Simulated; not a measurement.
# Rh4Pr2, PBE: a self-consistent calculation at fixed positions

Program: an electronic-structure code (development build), plane waves with its own PAW datasets. The cell is a known structure type with other elements put in, then strained and with its atoms displaced. It was generated, and needn't be a real material.

## Input

Lengths are in Å, energies in eV and positions fractional. Keys for the starting density, mixing and convergence are left out.

```yaml
crystal:
  lattice:
    - [0.136358, 3.879588, 3.749278]
    - [3.741107, -0.014706, 3.900342]
    - [3.720086, 4.009631, 0.006315]
  atoms:
    - { symbol: Rh, position: [0.63122, 0.621007, 0.630553] }
    - { symbol: Rh, position: [0.116637, 0.628023, 0.62763] }
    - { symbol: Rh, position: [0.647015, 0.617807, 0.115384] }
    - { symbol: Rh, position: [0.6316, 0.121474, 0.625636] }
    - { symbol: Pr, position: [0.015053, 0.996502, 0.995579] }
    - { symbol: Pr, position: [0.246166, 0.237177, 0.270144] }
kpoints:
  mp_grid: { grid: [4, 4, 4], shift: [0.5, 0.0, 0.5] }
magnetization:
  spin_polarized: false
scf:
  occupations: { method: fermi_dirac }
  lower_state_search: "off"
hamiltonian:
  pseudopotentials: { kind: paw }
  xc: pbe
basis:
  ecutwfc: 420
```

## Result

- Free energy: -39483.8947 eV per cell, -6580.6491 eV per atom (its zero depends on the PAW datasets)
- Energy extrapolated to zero smearing: -39483.5297 eV per cell
- Valence electrons: 94
- k-points at the start of the run: 32
- Spin: not polarised

Electrons near each atom are the smooth valence density's integral over a sphere (radii in Å: Rh 1.40, Pr 1.40). The spheres may overlap, only waves up to 11 Å⁻¹ are summed, and the values aren't ionic charges.

| Atom | Electrons |
|---|---|
| Rh 1 | 16.34 |
| Rh 2 | 16.40 |
| Rh 3 | 16.34 |
| Rh 4 | 16.33 |
| Pr 5 | 10.55 |
| Pr 6 | 10.54 |

Long-wave Fourier components of the smooth valence density, as its integral over the cell times exp(-iG·r), in electrons:

| h k l | d, Å | Re | Im |
|---|---|---|---|
| 0 1 0 | 4.465 | -10.3 | 10.7 |
| 1 1 1 | 4.449 | -10.5 | -11.2 |
| 0 0 1 | 4.426 | -10.7 | 12.2 |
| 1 0 0 | 4.235 | -7.86 | 12.4 |
| 1 0 1 | 3.948 | -0.97 | 0.28 |
| 1 1 0 | 3.817 | -1.51 | -1.29 |
| 0 1 1 | 3.659 | -2.09 | 0.62 |
| 0 1 -1 | 2.798 | 9.79 | 1.47 |
| 1 1 2 | 2.727 | 9.46 | -0.51 |
| 1 2 1 | 2.700 | 9.33 | 0.52 |
| 2 1 1 | 2.693 | 9.13 | -2.74 |
| 1 -1 0 | 2.643 | 8.81 | -3.20 |
| 1 0 -1 | 2.586 | 8.74 | 0.94 |
| 1 0 2 | 2.393 | 17.8 | 14.4 |

This state isn't known to be the ground state.
